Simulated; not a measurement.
# Ni2Co2Br6, r2SCAN: a self-consistent calculation at fixed positions

Program: an electronic-structure code (development build), plane waves with its own PAW datasets. The cell is a known structure type with other elements put in, at an estimated volume. It was generated, and needn't be a real material.

## Input

Lengths are in Å, energies in eV and positions fractional. Keys for the starting density, mixing and convergence are left out.

```yaml
crystal:
  lattice:
    - [3.351926, 5.805703, 0.0]
    - [-3.351926, 5.805703, 0.0]
    - [0.0, 0.0, 5.72613]
  atoms:
    - { symbol: Ni, position: [0.0, 0.0, 0.0] }
    - { symbol: Ni, position: [0.0, 0.0, 0.5] }
    - { symbol: Co, position: [0.3333, 0.3334, 0.75] }
    - { symbol: Co, position: [0.6666, 0.6667, 0.25] }
    - { symbol: Br, position: [0.157, 0.686, 0.25] }
    - { symbol: Br, position: [0.314, 0.843, 0.75] }
    - { symbol: Br, position: [0.157, 0.157, 0.25] }
    - { symbol: Br, position: [0.843, 0.314, 0.75] }
    - { symbol: Br, position: [0.686, 0.157, 0.25] }
    - { symbol: Br, position: [0.843, 0.843, 0.75] }
kpoints:
  mp_grid: { grid: [3, 3, 3], shift: [0.0, 0.0, 0.5] }
magnetization:
  spin_polarized: false
scf:
  occupations: { method: fermi_dirac, width: 0.0382 }
  lower_state_search: "off"
hamiltonian:
  pseudopotentials: { kind: paw }
  xc: r2scan
basis:
  ecutwfc: 500
```

## Result

- Free energy: -38702.8074 eV per cell, -3870.2807 eV per atom (its zero depends on the PAW datasets)
- Energy extrapolated to zero smearing: -38702.7163 eV per cell
- Valence electrons: 112
- k-points at the start of the run: 8
- Spin: not polarised

Electrons near each atom are the smooth valence density's integral over a sphere (radii in Å: Ni 1.38, Co 1.39, Br 1.40). The spheres may overlap, only waves up to 11 Å⁻¹ are summed, and the values aren't ionic charges.

| Atom | Electrons |
|---|---|
| Ni 1 | 18.19 |
| Ni 2 | 18.19 |
| Co 3 | 15.69 |
| Co 4 | 15.69 |
| Br 5 | 6.24 |
| Br 6 | 6.24 |
| Br 7 | 6.24 |
| Br 8 | 6.24 |
| Br 9 | 6.24 |
| Br 10 | 6.24 |

Long-wave Fourier components of the smooth valence density, as its integral over the cell times exp(-iG·r), in electrons:

| h k l | d, Å | Re | Im |
|---|---|---|---|
| 0 1 0 | 5.806 | 25.4 | 0.00 |
| 1 0 0 | 5.806 | 25.4 | 0.00 |
| 1 1 0 | 5.806 | 25.4 | 0.00 |
| 0 1 1 | 4.077 | 18.0 | -0.01 |
| 0 1 -1 | 4.077 | -18.0 | 0.01 |
| 1 0 1 | 4.077 | 18.0 | 0.01 |
| 1 0 -1 | 4.077 | -18.0 | -0.01 |
| 1 1 1 | 4.077 | -18.0 | 0.00 |
| 1 1 -1 | 4.077 | 18.0 | 0.00 |
| 1 -1 0 | 3.352 | 48.1 | 0.02 |
| 1 2 0 | 3.352 | 48.1 | -0.01 |
| 2 1 0 | 3.352 | 48.1 | 0.01 |
| 0 2 0 | 2.903 | 6.52 | 0.01 |
| 2 0 0 | 2.903 | 6.52 | -0.01 |

This state isn't known to be the ground state.
